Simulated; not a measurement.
# V5Si2, PBE: a self-consistent calculation at fixed positions

Program: an electronic-structure code (development build), plane waves with its own PAW datasets. The cell is a crystal's, with a point defect. It was generated, and needn't be a real material.

## Input

Lengths are in Å, energies in eV and positions fractional. Keys for the starting density, mixing and convergence are left out.

```yaml
crystal:
  lattice:
    - [4.807019, -0.061085, -0.014547]
    - [-0.061085, 4.689387, -0.017336]
    - [-0.014547, -0.017336, 4.702598]
  atoms:
    - { symbol: V, position: [0.243026, 0.006797, 0.516161] }
    - { symbol: V, position: [0.507852, 0.742967, 0.008862] }
    - { symbol: V, position: [0.759693, 0.995309, 0.504695] }
    - { symbol: V, position: [0.511742, 0.244467, 0.987506] }
    - { symbol: V, position: [0.010389, 0.493252, 0.260732] }
    - { symbol: Si, position: [0.01302, 0.998352, 0.996586] }
    - { symbol: Si, position: [0.488941, 0.48311, 0.522886] }
kpoints:
  mp_grid: { grid: [4, 4, 4], shift: [0.0, 0.5, 0.0] }
magnetization:
  spin_polarized: false
scf:
  occupations: { method: fermi_dirac }
  lower_state_search: "off"
hamiltonian:
  pseudopotentials: { kind: paw }
  xc: pbe
basis:
  ecutwfc: 420
```

## Result

- Free energy: -15834.4526 eV per cell, -2262.0647 eV per atom (its zero depends on the PAW datasets)
- Energy extrapolated to zero smearing: -15834.3082 eV per cell
- Valence electrons: 73
- k-points at the start of the run: 32
- Spin: not polarised

Electrons near each atom are the smooth valence density's integral over a sphere (radii in Å: V 1.40, Si 1.40). The spheres may overlap, only waves up to 11 Å⁻¹ are summed, and the values aren't ionic charges.

| Atom | Electrons |
|---|---|
| V 1 | 12.50 |
| V 2 | 12.46 |
| V 3 | 12.43 |
| V 4 | 12.52 |
| V 5 | 12.08 |
| Si 6 | 3.61 |
| Si 7 | 3.64 |

Long-wave Fourier components of the smooth valence density, as its integral over the cell times exp(-iG·r), in electrons:

| h k l | d, Å | Re | Im |
|---|---|---|---|
| 1 0 0 | 4.806 | -9.60 | 0.22 |
| 0 0 1 | 4.702 | -0.69 | -8.57 |
| 0 1 0 | 4.688 | 10.6 | -0.85 |
| 1 -1 0 | 3.400 | -4.53 | 0.79 |
| 1 0 -1 | 3.372 | -16.8 | 10.4 |
| 1 0 1 | 3.351 | -16.6 | -8.16 |
| 0 1 -1 | 3.333 | -15.5 | -9.60 |
| 1 1 0 | 3.313 | -5.54 | 0.36 |
| 0 1 1 | 3.308 | -13.6 | 10.2 |
| 1 -1 1 | 2.756 | 1.48 | 7.65 |
| 1 -1 -1 | 2.754 | -3.47 | -7.88 |
| 1 1 -1 | 2.721 | 0.87 | -8.02 |
| 1 1 1 | 2.696 | 0.20 | 7.43 |
| 2 0 0 | 2.403 | 7.81 | -2.37 |

This state isn't known to be the ground state.
